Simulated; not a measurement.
# CdMnO3, PBE0: a self-consistent calculation at fixed positions

Program: an electronic-structure code (development build), plane waves with its own PAW datasets. The cell is a known structure type with other elements put in, at an estimated volume. It was generated, and needn't be a real material.

## Input

Lengths are in Å, energies in eV and positions fractional. Keys for the starting density, mixing and convergence are left out.

```yaml
crystal:
  lattice:
    - [3.676493, 0.0, 0.0]
    - [0.0, 3.676493, 0.0]
    - [0.0, 0.0, 3.676493]
  atoms:
    - { symbol: Cd, position: [0.0, 0.0, 0.0] }
    - { symbol: Mn, position: [0.5, 0.5, 0.5], spin: 4.5 }
    - { symbol: O, position: [0.0, 0.0, 0.5] }
    - { symbol: O, position: [0.5, 0.0, 0.0] }
    - { symbol: O, position: [0.0, 0.5, 0.0] }
kpoints:
  mp_grid: { grid: [3, 3, 3], shift: [0, 0, 0] }
magnetization:
  spin_polarized: true
scf:
  occupations: { method: fermi_dirac }
hamiltonian:
  pseudopotentials: { kind: paw }
  xc: pbe0
basis:
  ecutwfc: 420
```

## Result

The hybrid ran on the mesh above. Its free energy and density were then corrected to a 5×5×5 mesh, by adding the change that a PBE run showed between the two meshes.

- Free energy: -13847.7118 eV per cell, -2769.5424 eV per atom (its zero depends on the PAW datasets)
- Valence electrons: 53
- k-points at the start of the run: 4
- Spin: collinear
- Total spin moment of the cell: about 5.0 μB

Electrons near each atom are the smooth valence density's integral over a sphere (radii in Å: Cd 1.40, Mn 1.40, O 0.95). The spheres may overlap, only waves up to 11 Å⁻¹ are summed, and the values aren't ionic charges. The spin moments are the program's own, from other spheres that don't overlap.

| Atom | Electrons | Spin moment, μB |
|---|---|---|
| Cd 1 | 21.21 | 0.00 |
| Mn 2 | 13.51 | 4.63 |
| O 3 | 5.88 | 0.05 |
| O 4 | 5.88 | 0.05 |
| O 5 | 5.88 | 0.05 |

Long-wave Fourier components of the smooth valence density, as its integral over the cell times exp(-iG·r), in electrons:

| h k l | d, Å | Re | Im |
|---|---|---|---|
| 0 0 1 | 3.676 | 8.59 | 0.00 |
| 0 1 0 | 3.676 | 8.59 | 0.00 |
| 1 0 0 | 3.676 | 8.59 | 0.00 |
| 0 1 1 | 2.600 | 17.3 | 0.00 |
| 0 1 -1 | 2.600 | 17.3 | 0.00 |
| 1 0 1 | 2.600 | 17.3 | 0.00 |
| 1 0 -1 | 2.600 | 17.3 | 0.00 |
| 1 1 0 | 2.600 | 17.3 | 0.00 |
| 1 -1 0 | 2.600 | 17.3 | 0.00 |
| 1 1 1 | 2.123 | -8.05 | 0.00 |
| 1 1 -1 | 2.123 | -8.05 | 0.00 |
| 1 -1 1 | 2.123 | -8.05 | 0.00 |
| 1 -1 -1 | 2.123 | -8.05 | 0.00 |
| 0 0 2 | 1.838 | 23.3 | 0.00 |

This state isn't known to be the ground state.
